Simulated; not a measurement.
# CoV2O6, r2SCAN +U: a self-consistent calculation at fixed positions

Program: an electronic-structure code (development build), plane waves with its own PAW datasets. The cell matches entry 2002322 of the Crystallography Open Database, at 1.008 times its volume per atom.

## Input

Lengths are in Å, energies in eV and positions fractional. Keys for the starting density, mixing and convergence are left out.

```yaml
crystal:
  lattice:
    - [0.0, 3.517738, 0.0]
    - [4.640847, -1.758869, 0.0]
    - [2.440576, 0.0, -6.179938]
  atoms:
    - { symbol: Co, position: [0.0, 0.0, 0.0], spin: 3.0 }
    - { symbol: V, position: [0.8148, 0.6126, 0.6554], spin: -2.0 }
    - { symbol: V, position: [0.2022, 0.3874, 0.3446], spin: 2.0 }
    - { symbol: O, position: [0.673, 0.308, 0.89], spin: 0.0 }
    - { symbol: O, position: [0.365, 0.692, 0.11], spin: 0.0 }
    - { symbol: O, position: [0.978, 0.93, 0.723], spin: 0.0 }
    - { symbol: O, position: [0.048, 0.07, 0.277], spin: 0.0 }
    - { symbol: O, position: [0.708, 0.384, 0.436], spin: 0.0 }
    - { symbol: O, position: [0.324, 0.616, 0.564], spin: 0.0 }
kpoints:
  mp_grid: { grid: [6, 4, 3], shift: [0.0, 0.5, 0.0] }
magnetization:
  spin_polarized: true
scf:
  occupations: { method: fermi_dirac }
hamiltonian:
  pseudopotentials: { kind: paw }
  xc: r2scan
  hubbard:
    projectors: all-electron-ortho-atomic
    sites:
      - { species: Co, l: d, u_eff: 6.76 }
      - { species: V, l: d, u_eff: 6.52 }
      - { species: O, l: p, u_eff: 0.0 }
    v: [{ species: [Co, O], l: [d, p], v: 0.66, r_cut: 2.38 }]
basis:
  ecutwfc: 500
```

## Result

- Free energy: -14366.9086 eV per cell, -1596.3232 eV per atom (its zero depends on the PAW datasets)
- Energy extrapolated to zero smearing: -14366.9086 eV per cell
- Valence electrons: 79
- k-points at the start of the run: 36
- Spin: collinear
- Total spin moment of the cell: about 3.0 μB

Electrons near each atom are the smooth valence density's integral over a sphere (radii in Å: Co 1.39, V 1.40, O 0.95). The spheres may overlap, only waves up to 11 Å⁻¹ are summed, and the values aren't ionic charges. The spin moments are the program's own, from other spheres that don't overlap.

| Atom | Electrons | Spin moment, μB |
|---|---|---|
| Co 1 | 16.22 | 2.62 |
| V 2 | 14.16 | 0.09 |
| V 3 | 14.16 | 0.09 |
| O 4 | 5.76 | -0.02 |
| O 5 | 5.76 | -0.02 |
| O 6 | 5.77 | -0.02 |
| O 7 | 5.77 | -0.02 |
| O 8 | 5.84 | -0.02 |
| O 9 | 5.84 | -0.02 |

Long-wave Fourier components of the smooth valence density, as the integral over the cell of the density times exp(-iG·r), in electrons:

| h k l | d, Å | Re | Im |
|---|---|---|---|
| 0 0 1 | 6.180 | -0.71 | 0.00 |
| 0 1 1 | 4.372 | 13.8 | 0.00 |
| 0 1 0 | 4.316 | -2.82 | 0.00 |
| 1 0 0 | 3.258 | 19.1 | -0.07 |
| 1 -1 0 | 3.258 | 19.1 | -0.07 |
| 0 1 2 | 3.111 | 28.1 | 0.00 |
| 0 0 2 | 3.090 | 5.74 | 0.00 |
| 1 0 1 | 3.062 | -9.14 | 1.53 |
| 1 -1 -1 | 3.062 | -9.14 | 1.53 |
| 0 1 -1 | 3.051 | 31.2 | 0.00 |
| 1 0 -1 | 2.730 | 21.5 | -0.58 |
| 1 -1 1 | 2.730 | 21.5 | -0.58 |
| 1 0 2 | 2.415 | 0.76 | 1.54 |
| 1 -1 -2 | 2.415 | 0.76 | 1.54 |

This state isn't known to be the ground state.
